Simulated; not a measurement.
# Te6PbPt, a composed functional: a self-consistent calculation at fixed positions

Program: an electronic-structure code (development build), plane waves with its own PAW datasets. The cell is a known structure type with other elements put in, at an estimated volume. It was generated, and needn't be a real material.

## Input

Lengths are in Å, energies in eV and positions fractional. Keys for the starting density, mixing and convergence are left out.

```yaml
crystal:
  lattice:
    - [6.814118, 0.0, 0.0]
    - [-3.407059, 5.901202, 0.0]
    - [-3.407059, 1.967067, 6.489695]
  atoms:
    - { symbol: Te, position: [0.248, 0.085, 0.787] }
    - { symbol: Te, position: [0.915, 0.376, 0.787] }
    - { symbol: Te, position: [0.624, 0.752, 0.787] }
    - { symbol: Te, position: [0.752, 0.915, 0.213] }
    - { symbol: Te, position: [0.085, 0.624, 0.213] }
    - { symbol: Te, position: [0.376, 0.248, 0.213] }
    - { symbol: Pb, position: [0.5, 0.5, 0.5] }
    - { symbol: Pt, position: [0.0, 0.0, 0.0] }
kpoints:
  mp_grid: { grid: [3, 3, 3], shift: [0.0, 0.0, 0.5] }
magnetization:
  spin_polarized: false
scf:
  occupations: { method: fermi_dirac, width: 0.0585 }
  lower_state_search: "off"
hamiltonian:
  pseudopotentials: { kind: paw }
  xc: { exchange: rpbe, correlation: lda }
basis:
  ecutwfc: 420
```

## Result

- Free energy: -66932.6581 eV per cell, -8366.5823 eV per atom (its zero depends on the PAW datasets)
- Energy extrapolated to zero smearing: -66932.6166 eV per cell
- Valence electrons: 128
- k-points at the start of the run: 6
- Spin: not polarised

Electrons near each atom are the smooth valence density's integral over a sphere (radii in Å: Te 1.40, Pb 1.40, Pt 1.40). The spheres may overlap, only waves up to 11 Å⁻¹ are summed, and the values aren't ionic charges.

| Atom | Electrons |
|---|---|
| Te 1 | 14.12 |
| Te 2 | 14.12 |
| Te 3 | 14.12 |
| Te 4 | 14.12 |
| Te 5 | 14.12 |
| Te 6 | 14.12 |
| Pb 7 | 12.12 |
| Pt 8 | 17.53 |

Long-wave Fourier components of the smooth valence density, as its integral over the cell times exp(-iG·r), in electrons:

| h k l | d, Å | Re | Im |
|---|---|---|---|
| 0 0 1 | 6.490 | 23.4 | 0.00 |
| 0 1 0 | 5.647 | 8.37 | 0.00 |
| 1 0 0 | 5.647 | 8.37 | 0.00 |
| 1 -1 -1 | 5.647 | 8.37 | 0.00 |
| 1 0 -1 | 5.046 | 31.8 | 0.00 |
| 0 1 1 | 5.046 | 31.8 | 0.00 |
| 1 -1 0 | 5.046 | 31.8 | 0.00 |
| 0 1 -1 | 3.755 | 18.2 | 0.00 |
| 1 0 1 | 3.755 | 18.2 | 0.00 |
| 1 -1 -2 | 3.755 | 18.2 | 0.00 |
| 1 1 0 | 3.407 | -9.86 | 0.00 |
| 2 -1 -1 | 3.407 | -9.86 | 0.00 |
| 1 -2 -1 | 3.407 | -9.86 | 0.00 |
| 0 1 2 | 3.250 | 2.58 | 0.00 |

This state isn't known to be the ground state.
